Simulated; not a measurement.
# P2Ag4, RPBE: a self-consistent calculation at fixed positions

Program: an electronic-structure code (development build), plane waves with its own PAW datasets. The cell is a known structure type with other elements put in, then strained and with its atoms displaced. It was generated, and needn't be a real material.

## Input

Lengths are in Å, energies in eV and positions fractional. Keys for the starting density, mixing and convergence are left out.

```yaml
crystal:
  lattice:
    - [4.037898, 0.095718, -0.07173]
    - [0.095718, 4.066217, 0.090777]
    - [-0.112518, 0.142396, 6.051584]
  atoms:
    - { symbol: P, position: [0.020422, 0.486337, 0.712757] }
    - { symbol: P, position: [0.51616, 0.963884, 0.323402] }
    - { symbol: Ag, position: [0.005346, 0.005173, 0.001434] }
    - { symbol: Ag, position: [0.492455, 0.491219, 0.985664] }
    - { symbol: Ag, position: [0.99174, 0.458609, 0.301996] }
    - { symbol: Ag, position: [0.452818, 0.031073, 0.738322] }
kpoints:
  mp_grid: { grid: [5, 5, 3], shift: [0.0, 0.0, 0.5] }
magnetization:
  spin_polarized: false
scf:
  occupations: { method: gaussian, width: 0.0283 }
  lower_state_search: "off"
hamiltonian:
  pseudopotentials: { kind: paw }
  xc: rpbe
basis:
  ecutwfc: 420
```

## Result

- Free energy: -31908.7426 eV per cell, -5318.1238 eV per atom (its zero depends on the PAW datasets)
- Energy extrapolated to zero smearing: -31908.7422 eV per cell
- Valence electrons: 86
- k-points at the start of the run: 38
- Spin: not polarised

Electrons near each atom are the smooth valence density's integral over a sphere (radii in Å: P 1.39, Ag 1.40). The spheres may overlap, only waves up to 11 Å⁻¹ are summed, and the values aren't ionic charges.

| Atom | Electrons |
|---|---|
| P 1 | 4.53 |
| P 2 | 4.27 |
| Ag 3 | 18.37 |
| Ag 4 | 18.39 |
| Ag 5 | 18.16 |
| Ag 6 | 18.41 |

Long-wave Fourier components of the smooth valence density, as its integral over the cell times exp(-iG·r), in electrons:

| h k l | d, Å | Re | Im |
|---|---|---|---|
| 0 0 1 | 6.044 | 24.5 | 2.52 |
| 0 1 0 | 4.059 | 0.17 | -7.68 |
| 1 0 0 | 4.032 | 0.64 | -4.87 |
| 0 1 1 | 3.446 | 2.93 | 20.5 |
| 1 0 -1 | 3.415 | -8.12 | 22.2 |
| 0 1 -1 | 3.299 | 2.88 | -20.3 |
| 1 0 1 | 3.297 | 2.21 | -24.0 |
| 0 0 2 | 3.022 | -0.10 | 8.55 |
| 1 1 0 | 2.933 | -2.68 | -4.76 |
| 1 -1 0 | 2.794 | -1.08 | -2.54 |
| 1 1 1 | 2.645 | 25.3 | 1.44 |
| 1 1 -1 | 2.632 | 30.1 | 1.88 |
| 1 -1 -1 | 2.595 | 19.7 | -2.00 |
| 1 -1 1 | 2.481 | 33.4 | 0.68 |

This state isn't known to be the ground state.
